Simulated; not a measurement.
# NiErFeGa8Tm2, LDA: a self-consistent calculation at fixed positions

Program: an electronic-structure code (development build), plane waves with its own PAW datasets. The cell is a stack of two films. It was generated, and needn't be a real material.

## Input

Lengths are in Å, energies in eV and positions fractional. Keys for the starting density, mixing and convergence are left out.

```yaml
crystal:
  lattice:
    - [3.783751, 0.025918, 0.00304]
    - [-0.025918, -3.879538, 0.011102]
    - [0.013503, -0.04931, 16.295486]
  atoms:
    - { symbol: Ni, position: [0.900235, 0.359946, 0.109266] }
    - { symbol: Er, position: [0.367687, 0.853487, 0.052501] }
    - { symbol: Fe, position: [0.74889, 0.477988, 0.677722] }
    - { symbol: Ga, position: [0.321557, 0.570393, 0.75461] }
    - { symbol: Ga, position: [0.787461, 0.047436, 0.737451] }
    - { symbol: Ga, position: [0.283789, 0.564248, 0.578707] }
    - { symbol: Ga, position: [0.931696, 0.074654, 0.564353] }
    - { symbol: Ga, position: [0.331647, 0.058246, 0.895186] }
    - { symbol: Ga, position: [0.351043, 0.001992, 0.436632] }
    - { symbol: Tm, position: [0.881535, 0.535219, 0.922774] }
    - { symbol: Tm, position: [0.862536, 0.605081, 0.404637] }
    - { symbol: Ga, position: [0.318798, 0.530438, 0.261046] }
    - { symbol: Ga, position: [0.839003, 0.015926, 0.239097] }
kpoints:
  mp_grid: { grid: [5, 5, 2], shift: [0.0, 0.0, 0.5] }
magnetization:
  spin_polarized: false
scf:
  occupations: { method: fermi_dirac, width: 0.0504 }
  lower_state_search: "off"
hamiltonian:
  pseudopotentials: { kind: paw }
  xc: lda
basis:
  ecutwfc: 420
```

## Result

- Free energy: -77074.0983 eV per cell, -5928.7768 eV per atom (its zero depends on the PAW datasets)
- Energy extrapolated to zero smearing: -77073.8745 eV per cell
- Valence electrons: 206
- k-points at the start of the run: 25
- Spin: not polarised

Electrons near each atom are the smooth valence density's integral over a sphere (radii in Å: Ni 1.38, Er 1.40, Fe 1.40, Ga 1.40, Tm 1.40). The spheres may overlap, only waves up to 11 Å⁻¹ are summed, and the values aren't ionic charges.

| Atom | Electrons |
|---|---|
| Ni 1 | 17.47 |
| Er 2 | 20.14 |
| Fe 3 | 16.70 |
| Ga 4 | 12.48 |
| Ga 5 | 12.81 |
| Ga 6 | 12.32 |
| Ga 7 | 12.27 |
| Ga 8 | 12.31 |
| Ga 9 | 12.30 |
| Tm 10 | 21.13 |
| Tm 11 | 21.16 |
| Ga 12 | 11.93 |
| Ga 13 | 12.00 |

Long-wave Fourier components of the smooth valence density, as its integral over the cell times exp(-iG·r), in electrons:

| h k l | d, Å | Re | Im |
|---|---|---|---|
| 0 0 1 | 16.295 | 3.26 | 7.70 |
| 0 0 2 | 8.148 | 8.54 | -3.27 |
| 0 0 3 | 5.432 | 11.7 | -11.1 |
| 0 0 4 | 4.074 | -6.80 | 17.5 |
| 0 1 0 | 3.879 | -23.8 | 12.7 |
| 1 0 0 | 3.784 | 20.6 | 12.2 |
| 0 1 1 | 3.779 | 6.90 | -10.8 |
| 0 1 -1 | 3.769 | -2.21 | 4.34 |
| 1 0 1 | 3.687 | -7.59 | -11.1 |
| 1 0 -1 | 3.684 | 0.33 | 0.59 |
| 0 1 2 | 3.510 | -6.33 | 9.82 |
| 0 1 -2 | 3.494 | 24.0 | 11.6 |
| 1 0 2 | 3.434 | 8.42 | -13.8 |
| 1 0 -2 | 3.429 | 3.01 | -14.5 |

This state isn't known to be the ground state.
